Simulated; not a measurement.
# Be2Ga, r2SCAN: a self-consistent calculation at fixed positions

Program: an electronic-structure code (development build), plane waves with its own PAW datasets. The cell is a known structure type with other elements put in, at an estimated volume. It was generated, and needn't be a real material.

## Input

Lengths are in Å, energies in eV and positions fractional. Keys for the starting density, mixing and convergence are left out.

```yaml
crystal:
  lattice:
    - [0.0, 2.665512, 2.665512]
    - [2.665512, 0.0, 2.665512]
    - [2.665512, 2.665512, 0.0]
  atoms:
    - { symbol: Be, position: [0.25, 0.25, 0.25] }
    - { symbol: Be, position: [0.75, 0.75, 0.75] }
    - { symbol: Ga, position: [0.0, 0.0, 0.0] }
kpoints:
  mp_grid: { grid: [6, 6, 6], shift: [0.0, 0.0, 0.0] }
magnetization:
  spin_polarized: false
scf:
  occupations: { method: fermi_dirac }
  lower_state_search: "off"
hamiltonian:
  pseudopotentials: { kind: paw }
  xc: r2scan
basis:
  ecutwfc: 500
```

## Result

- Free energy: -3975.9441 eV per cell, -1325.3147 eV per atom (its zero depends on the PAW datasets)
- Energy extrapolated to zero smearing: -3975.9323 eV per cell
- Valence electrons: 17
- k-points at the start of the run: 16
- Spin: not polarised

Electrons near each atom are the smooth valence density's integral over a sphere (radii in Å: Be 1.31, Ga 1.40). The spheres may overlap, only waves up to 11 Å⁻¹ are summed, and the values aren't ionic charges.

| Atom | Electrons |
|---|---|
| Be 1 | 1.89 |
| Be 2 | 1.89 |
| Ga 3 | 12.60 |

Long-wave Fourier components of the smooth valence density, as its integral over the cell times exp(-iG·r), in electrons:

| h k l | d, Å | Re | Im |
|---|---|---|---|
| 0 0 1 | 3.078 | 9.23 | 0.00 |
| 0 1 0 | 3.078 | 9.23 | 0.00 |
| 1 0 0 | 3.078 | 9.23 | 0.00 |
| 1 1 1 | 3.078 | 9.23 | 0.00 |
| 0 1 1 | 2.666 | 7.80 | 0.00 |
| 1 0 1 | 2.666 | 7.80 | 0.00 |
| 1 1 0 | 2.666 | 7.80 | 0.00 |
| 0 1 -1 | 1.885 | 6.51 | 0.00 |
| 1 0 -1 | 1.885 | 6.51 | 0.00 |
| 1 1 2 | 1.885 | 6.51 | 0.00 |
| 1 2 1 | 1.885 | 6.51 | 0.00 |
| 1 -1 0 | 1.885 | 6.51 | 0.00 |
| 2 1 1 | 1.885 | 6.51 | 0.00 |
| 0 1 2 | 1.607 | 5.66 | 0.00 |

This state isn't known to be the ground state.
